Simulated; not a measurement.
# Pd6Nd2, r2SCAN: a self-consistent calculation at fixed positions

Program: an electronic-structure code (development build), plane waves with its own PAW datasets. The cell matches entry 1537706 of the Crystallography Open Database, at 0.997 times its volume per atom.

## Input

Lengths are in Å, energies in eV and positions fractional. Keys for the starting density, mixing and convergence are left out.

```yaml
crystal:
  lattice:
    - [4.13334785, 0.0, 4.13334785]
    - [0.0, 4.13334785, 0.0]
    - [4.13334785, 0.0, -4.13334785]
  atoms:
    - { symbol: Pd, position: [0.25, 0.5, 0.75], spin: 1.0 }
    - { symbol: Pd, position: [0.75, 0.5, 0.25], spin: 1.0 }
    - { symbol: Pd, position: [0.0, 0.0, 0.5], spin: 1.0 }
    - { symbol: Pd, position: [0.5, 0.0, 0.0], spin: 1.0 }
    - { symbol: Pd, position: [0.25, 0.5, 0.25], spin: 1.0 }
    - { symbol: Pd, position: [0.75, 0.5, 0.75], spin: 1.0 }
    - { symbol: Nd, position: [0.0, 0.0, 0.0], spin: 3.0 }
    - { symbol: Nd, position: [0.5, 0.0, 0.5], spin: 3.0 }
kpoints:
  mp_grid: { grid: [3, 4, 3], shift: [0.0, 0.0, 0.0] }
magnetization:
  spin_polarized: true
scf:
  occupations: { method: tetrahedron }
hamiltonian:
  pseudopotentials: { kind: paw }
  xc: r2scan
basis:
  ecutwfc: 500
```

## Result

- Free energy: -56611.6108 eV per cell, -7076.4514 eV per atom (its zero depends on the PAW datasets)
- Valence electrons: 136
- k-points at the start of the run: 19 (the crystal's symmetry wasn't imposed)
- Spin: collinear
- Total spin moment of the cell: about 6.2 μB

Electrons near each atom are the smooth valence density's integral over a sphere (radii in Å: Pd 1.40, Nd 1.40). The spheres may overlap, only waves up to 11 Å⁻¹ are summed, and the values aren't ionic charges. The spin moments are the program's own, from other spheres that don't overlap.

| Atom | Electrons | Spin moment, μB |
|---|---|---|
| Pd 1 | 17.37 | -0.02 |
| Pd 2 | 17.37 | -0.02 |
| Pd 3 | 17.37 | -0.02 |
| Pd 4 | 17.37 | -0.02 |
| Pd 5 | 17.37 | -0.02 |
| Pd 6 | 17.37 | -0.02 |
| Nd 7 | 11.67 | 3.04 |
| Nd 8 | 11.67 | 3.04 |

Long-wave Fourier components of the smooth valence density, as its integral over the cell times exp(-iG·r), in electrons:

| h k l | d, Å | Re | Im |
|---|---|---|---|
| 0 1 0 | 4.133 | -10.5 | 0.00 |
| 1 0 1 | 4.133 | -10.4 | 0.00 |
| 1 0 -1 | 4.133 | -10.4 | 0.00 |
| 0 0 2 | 2.923 | -10.2 | 0.00 |
| 1 1 1 | 2.923 | -10.3 | 0.00 |
| 1 1 -1 | 2.923 | -10.3 | 0.00 |
| 1 -1 1 | 2.923 | -10.3 | 0.00 |
| 1 -1 -1 | 2.923 | -10.3 | 0.00 |
| 2 0 0 | 2.923 | -10.2 | 0.00 |
| 0 1 2 | 2.386 | 65.4 | 0.00 |
| 0 1 -2 | 2.386 | 65.4 | 0.00 |
| 2 1 0 | 2.386 | 65.4 | 0.00 |
| 2 -1 0 | 2.386 | 65.4 | 0.00 |
| 0 2 0 | 2.067 | 53.5 | 0.00 |

This state isn't known to be the ground state. An open f shell has many self-consistent states, and a run often ends in a higher one.
